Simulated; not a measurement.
# Cd2Sn2Na4S8Li4Ca2, r2SCAN: a self-consistent calculation at fixed positions

Program: an electronic-structure code (development build), plane waves with its own PAW datasets. The cell is a stack of two films. It was generated, and needn't be a real material.

## Input

Lengths are in Å, energies in eV and positions fractional. Keys for the starting density, mixing and convergence are left out.

```yaml
crystal:
  lattice:
    - [6.292422, 0.002955, -0.007572]
    - [3.122069, -5.446385, 0.020995]
    - [-0.019748, -0.074532, 16.488729]
  atoms:
    - { symbol: Cd, position: [0.177617, 0.527577, 0.097284] }
    - { symbol: Cd, position: [0.828778, 0.206405, 0.441082] }
    - { symbol: Sn, position: [0.515147, 0.858389, 0.012131] }
    - { symbol: Sn, position: [0.181718, 0.518094, 0.355213] }
    - { symbol: Na, position: [0.888624, 0.166777, 0.167239] }
    - { symbol: Na, position: [0.558269, 0.817448, 0.509412] }
    - { symbol: Na, position: [0.555472, 0.83107, 0.257069] }
    - { symbol: Na, position: [0.199686, 0.516471, 0.592521] }
    - { symbol: S, position: [0.836753, 0.907043, 0.048622] }
    - { symbol: S, position: [0.493776, 0.575434, 0.387555] }
    - { symbol: S, position: [0.192131, 0.307937, 0.229009] }
    - { symbol: S, position: [0.849679, 0.989353, 0.563734] }
    - { symbol: S, position: [0.478417, 0.638812, 0.127908] }
    - { symbol: S, position: [0.128385, 0.310649, 0.465636] }
    - { symbol: S, position: [0.869717, 0.92398, 0.325849] }
    - { symbol: S, position: [0.497382, 0.605032, 0.666029] }
    - { symbol: Li, position: [0.181851, 0.801003, 0.735147] }
    - { symbol: Li, position: [0.692613, 0.789196, 0.731399] }
    - { symbol: Li, position: [0.190738, 0.286717, 0.730444] }
    - { symbol: Li, position: [0.352491, 0.940738, 0.878628] }
    - { symbol: Ca, position: [0.689623, 0.278558, 0.841292] }
    - { symbol: Ca, position: [0.012625, 0.617751, 0.909679] }
kpoints:
  mp_grid: { grid: [4, 4, 2], shift: [0.0, 0.5, 0.5] }
magnetization:
  spin_polarized: false
scf:
  occupations: { method: fermi_dirac }
  lower_state_search: "off"
hamiltonian:
  pseudopotentials: { kind: paw }
  xc: r2scan
basis:
  ecutwfc: 500
```

## Result

- Free energy: -46291.0761 eV per cell, -2104.1398 eV per atom (its zero depends on the PAW datasets)
- Energy extrapolated to zero smearing: -46291.0039 eV per cell
- Valence electrons: 184
- k-points at the start of the run: 16
- Spin: not polarised

Electrons near each atom are the smooth valence density's integral over a sphere (radii in Å: Cd 1.40, Sn 1.40, Na 1.40, S 1.32, Li 1.40, Ca 1.40). The spheres may overlap, only waves up to 11 Å⁻¹ are summed, and the values aren't ionic charges.

| Atom | Electrons |
|---|---|
| Cd 1 | 18.84 |
| Cd 2 | 19.00 |
| Sn 3 | 12.43 |
| Sn 4 | 12.51 |
| Na 5 | 8.26 |
| Na 6 | 8.26 |
| Na 7 | 8.36 |
| Na 8 | 8.39 |
| S 9 | 5.53 |
| S 10 | 5.57 |
| S 11 | 5.37 |
| S 12 | 5.28 |
| S 13 | 5.43 |
| S 14 | 5.50 |
| S 15 | 5.42 |
| S 16 | 5.30 |
| Li 17 | 2.92 |
| Li 18 | 2.60 |
| Li 19 | 2.34 |
| Li 20 | 2.73 |
| Ca 21 | 8.25 |
| Ca 22 | 8.37 |

Long-wave Fourier components of the smooth valence density, as its integral over the cell times exp(-iG·r), in electrons:

| h k l | d, Å | Re | Im |
|---|---|---|---|
| 0 0 1 | 16.488 | -5.56 | -32.1 |
| 0 0 2 | 8.244 | 23.9 | 0.71 |
| 0 0 3 | 5.496 | -8.14 | -22.5 |
| 1 0 0 | 5.460 | 6.50 | -1.22 |
| 0 1 0 | 5.448 | -18.8 | 10.6 |
| 1 1 0 | 5.437 | 0.30 | 17.9 |
| 1 0 -1 | 5.194 | 0.36 | -2.54 |
| 0 1 1 | 5.187 | -4.61 | 22.9 |
| 1 0 1 | 5.173 | -10.5 | -18.3 |
| 1 1 1 | 5.168 | -12.8 | 8.04 |
| 1 1 -1 | 5.160 | -21.8 | 2.68 |
| 0 1 -1 | 5.159 | 1.85 | 15.4 |
| 1 0 -2 | 4.566 | 21.4 | 3.39 |
| 0 1 2 | 4.564 | 18.6 | 10.4 |

This state isn't known to be the ground state.
